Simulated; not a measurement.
# Tl2Ti2O2, a composed functional: a self-consistent calculation at fixed positions

Program: an electronic-structure code (development build), plane waves with its own PAW datasets. The cell is a known structure type with other elements put in, at an estimated volume. It was generated, and needn't be a real material.

## Input

Lengths are in Å, energies in eV and positions fractional. Keys for the starting density, mixing and convergence are left out.

```yaml
crystal:
  lattice:
    - [0.0, 3.2458577, 0.0]
    - [5.76832181, -1.62292834, 0.0]
    - [1.60035774, 0.0, -5.40271687]
  atoms:
    - { symbol: Tl, position: [0.362, 0.724, 0.851] }
    - { symbol: Tl, position: [0.638, 0.276, 0.149] }
    - { symbol: Ti, position: [0.128, 0.256, 0.654] }
    - { symbol: Ti, position: [0.872, 0.744, 0.346] }
    - { symbol: O, position: [0.748, 0.496, 0.76] }
    - { symbol: O, position: [0.252, 0.504, 0.24] }
kpoints:
  mp_grid: { grid: [6, 3, 4], shift: [0.5, 0.0, 0.0] }
magnetization:
  spin_polarized: false
scf:
  occupations: { method: cold, width: 0.0533 }
  lower_state_search: "off"
hamiltonian:
  pseudopotentials: { kind: paw }
  xc: { exchange: { rpbe: 0.73, pbe: 0.27 }, correlation: pbe }
basis:
  ecutwfc: 420
```

## Result

- Free energy: -29048.8636 eV per cell, -4841.4773 eV per atom (its zero depends on the PAW datasets)
- Energy extrapolated to zero smearing: -29048.8635 eV per cell
- Valence electrons: 62
- k-points at the start of the run: 36
- Spin: not polarised

Electrons near each atom are the smooth valence density's integral over a sphere (radii in Å: Tl 1.40, Ti 1.40, O 0.95). The spheres may overlap, only waves up to 11 Å⁻¹ are summed, and the values aren't ionic charges.

| Atom | Electrons |
|---|---|
| Tl 1 | 11.49 |
| Tl 2 | 11.49 |
| Ti 3 | 10.60 |
| Ti 4 | 10.60 |
| O 5 | 5.69 |
| O 6 | 5.69 |

Long-wave Fourier components of the smooth valence density, as its integral over the cell times exp(-iG·r), in electrons:

| h k l | d, Å | Re | Im |
|---|---|---|---|
| 0 1 0 | 5.531 | -15.0 | 0.00 |
| 0 0 1 | 5.403 | 1.69 | 0.00 |
| 0 1 1 | 4.567 | -1.76 | 0.00 |
| 0 1 -1 | 3.411 | -2.52 | 0.00 |
| 1 0 0 | 3.115 | 0.80 | 0.00 |
| 1 -1 0 | 3.115 | 0.80 | 0.00 |
| 0 2 1 | 2.806 | 2.93 | 0.00 |
| 1 0 1 | 2.797 | -2.76 | 0.00 |
| 1 -1 -1 | 2.797 | -2.77 | 0.00 |
| 0 2 0 | 2.765 | -17.2 | 0.00 |
| 0 1 2 | 2.756 | -15.4 | 0.00 |
| 0 0 2 | 2.701 | -16.5 | 0.00 |
| 1 0 -1 | 2.610 | -16.3 | 0.00 |
| 1 -1 1 | 2.610 | -16.3 | 0.00 |

This state isn't known to be the ground state.
